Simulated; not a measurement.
# Li4O6C2, a composed functional: a self-consistent calculation at fixed positions

Program: an electronic-structure code (development build), plane waves with its own PAW datasets. The cell matches entry 2310703 of the Crystallography Open Database, at 1.049 times its volume per atom.

## Input

Lengths are in Å, energies in eV and positions fractional. Keys for the starting density, mixing and convergence are left out.

```yaml
crystal:
  lattice:
    - [4.26220146, 2.54004854, 0.0]
    - [4.26220146, -2.54004854, 0.0]
    - [2.616504, 0.0, -5.74138349]
  atoms:
    - { symbol: Li, position: [0.653, 0.753, 0.16] }
    - { symbol: Li, position: [0.247, 0.347, 0.34] }
    - { symbol: Li, position: [0.347, 0.247, 0.84] }
    - { symbol: Li, position: [0.753, 0.653, 0.66] }
    - { symbol: O, position: [0.078, 0.212, 0.68] }
    - { symbol: O, position: [0.788, 0.922, 0.82] }
    - { symbol: O, position: [0.922, 0.788, 0.32] }
    - { symbol: O, position: [0.212, 0.078, 0.18] }
    - { symbol: C, position: [0.057, 0.943, 0.75] }
    - { symbol: C, position: [0.943, 0.057, 0.25] }
    - { symbol: O, position: [0.313, 0.687, 0.75] }
    - { symbol: O, position: [0.687, 0.313, 0.25] }
kpoints:
  mp_grid: { grid: [4, 4, 3], shift: [0.0, 0.0, 0.5] }
magnetization:
  spin_polarized: false
scf:
  occupations: { method: fermi_dirac, width: 0.0402 }
  lower_state_search: "off"
hamiltonian:
  pseudopotentials: { kind: paw }
  xc: { exchange: slater, correlation: none }
basis:
  ecutwfc: 420
```

## Result

- Free energy: -4499.0793 eV per cell, -374.9233 eV per atom (its zero depends on the PAW datasets)
- Energy extrapolated to zero smearing: -4499.0793 eV per cell
- Valence electrons: 56
- k-points at the start of the run: 17
- Spin: not polarised

Electrons near each atom are the smooth valence density's integral over a sphere (radii in Å: Li 1.40, O 0.95, C 1.06). The spheres may overlap, only waves up to 11 Å⁻¹ are summed, and the values aren't ionic charges.

| Atom | Electrons |
|---|---|
| Li 1 | 3.39 |
| Li 2 | 3.39 |
| Li 3 | 3.39 |
| Li 4 | 3.39 |
| O 5 | 5.93 |
| O 6 | 5.93 |
| O 7 | 5.93 |
| O 8 | 5.93 |
| C 9 | 5.85 |
| C 10 | 5.85 |
| O 11 | 5.88 |
| O 12 | 5.88 |

Long-wave Fourier components of the smooth valence density, as its integral over the cell times exp(-iG·r), in electrons:

| h k l | d, Å | Re | Im |
|---|---|---|---|
| 0 1 0 | 4.250 | 10.2 | 0.00 |
| 1 0 0 | 4.250 | 10.2 | 0.00 |
| 1 1 0 | 3.878 | 3.02 | 0.00 |
| 0 1 1 | 3.861 | -1.76 | 0.00 |
| 1 0 1 | 3.861 | 1.76 | 0.00 |
| 0 1 -1 | 3.096 | 8.79 | 0.00 |
| 1 0 -1 | 3.096 | -8.79 | 0.00 |
| 1 1 2 | 2.970 | -24.4 | 0.00 |
| 0 0 2 | 2.871 | -26.6 | 0.00 |
| 0 1 2 | 2.678 | -8.45 | 0.00 |
| 1 0 2 | 2.678 | -8.45 | 0.00 |
| 1 -1 0 | 2.540 | 12.8 | 0.00 |
| 1 2 1 | 2.478 | -14.4 | 0.00 |
| 2 1 1 | 2.478 | 14.4 | 0.00 |

This state isn't known to be the ground state.
